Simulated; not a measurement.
# WZnSr2O6, PBE: a self-consistent calculation at fixed positions

Program: an electronic-structure code (development build), plane waves with its own PAW datasets. The cell is a known structure type with other elements put in, then strained and with its atoms displaced. It was generated, and needn't be a real material.

## Input

Lengths are in Å, energies in eV and positions fractional. Keys for the starting density, mixing and convergence are left out.

```yaml
crystal:
  lattice:
    - [0.019714, 3.831877, 3.880804]
    - [3.906181, -0.031464, 3.931982]
    - [3.865732, 3.842606, 0.008984]
  atoms:
    - { symbol: W, position: [0.995958, 0.998365, 0.999271] }
    - { symbol: Zn, position: [0.502055, 0.506142, 0.488984] }
    - { symbol: Sr, position: [0.249268, 0.251251, 0.253045] }
    - { symbol: Sr, position: [0.756925, 0.750319, 0.744999] }
    - { symbol: O, position: [0.749038, 0.250775, 0.249462] }
    - { symbol: O, position: [0.243171, 0.752831, 0.254774] }
    - { symbol: O, position: [0.261416, 0.750026, 0.743971] }
    - { symbol: O, position: [0.746032, 0.247251, 0.751777] }
    - { symbol: O, position: [0.245522, 0.256009, 0.752496] }
    - { symbol: O, position: [0.75228, 0.755866, 0.243974] }
kpoints:
  mp_grid: { grid: [4, 4, 4], shift: [0.5, 0.0, 0.5] }
magnetization:
  spin_polarized: false
scf:
  occupations: { method: fermi_dirac }
  lower_state_search: "off"
hamiltonian:
  pseudopotentials: { kind: paw }
  xc: pbe
basis:
  ecutwfc: 420
```

## Result

- Free energy: -24205.3466 eV per cell, -2420.5347 eV per atom (its zero depends on the PAW datasets)
- Energy extrapolated to zero smearing: -24205.3466 eV per cell
- Valence electrons: 82
- k-points at the start of the run: 32
- Spin: not polarised

Electrons near each atom are the smooth valence density's integral over a sphere (radii in Å: W 1.40, Zn 1.40, Sr 1.40, O 0.95). The spheres may overlap, only waves up to 11 Å⁻¹ are summed, and the values aren't ionic charges.

| Atom | Electrons |
|---|---|
| W 1 | 13.44 |
| Zn 2 | 12.68 |
| Sr 3 | 8.06 |
| Sr 4 | 8.06 |
| O 5 | 5.78 |
| O 6 | 5.79 |
| O 7 | 5.77 |
| O 8 | 5.79 |
| O 9 | 5.76 |
| O 10 | 5.80 |

Long-wave Fourier components of the smooth valence density, as its integral over the cell times exp(-iG·r), in electrons:

| h k l | d, Å | Re | Im |
|---|---|---|---|
| 0 1 0 | 4.524 | 0.14 | 0.46 |
| 1 1 1 | 4.475 | -0.02 | 0.17 |
| 0 0 1 | 4.462 | -0.34 | -0.62 |
| 1 0 0 | 4.445 | 0.19 | 0.35 |
| 1 1 0 | 3.901 | 16.7 | 0.43 |
| 0 1 1 | 3.876 | 16.7 | -0.26 |
| 1 0 1 | 3.853 | 16.6 | 0.89 |
| 1 2 1 | 2.771 | 14.4 | 0.72 |
| 0 1 -1 | 2.756 | 14.2 | -0.88 |
| 1 -1 0 | 2.740 | 14.2 | 0.53 |
| 1 0 -1 | 2.729 | 14.1 | 0.22 |
| 2 1 1 | 2.727 | 14.1 | -0.55 |
| 1 1 2 | 2.725 | 14.0 | 0.83 |
| 1 2 0 | 2.367 | -1.91 | 0.93 |

This state isn't known to be the ground state.
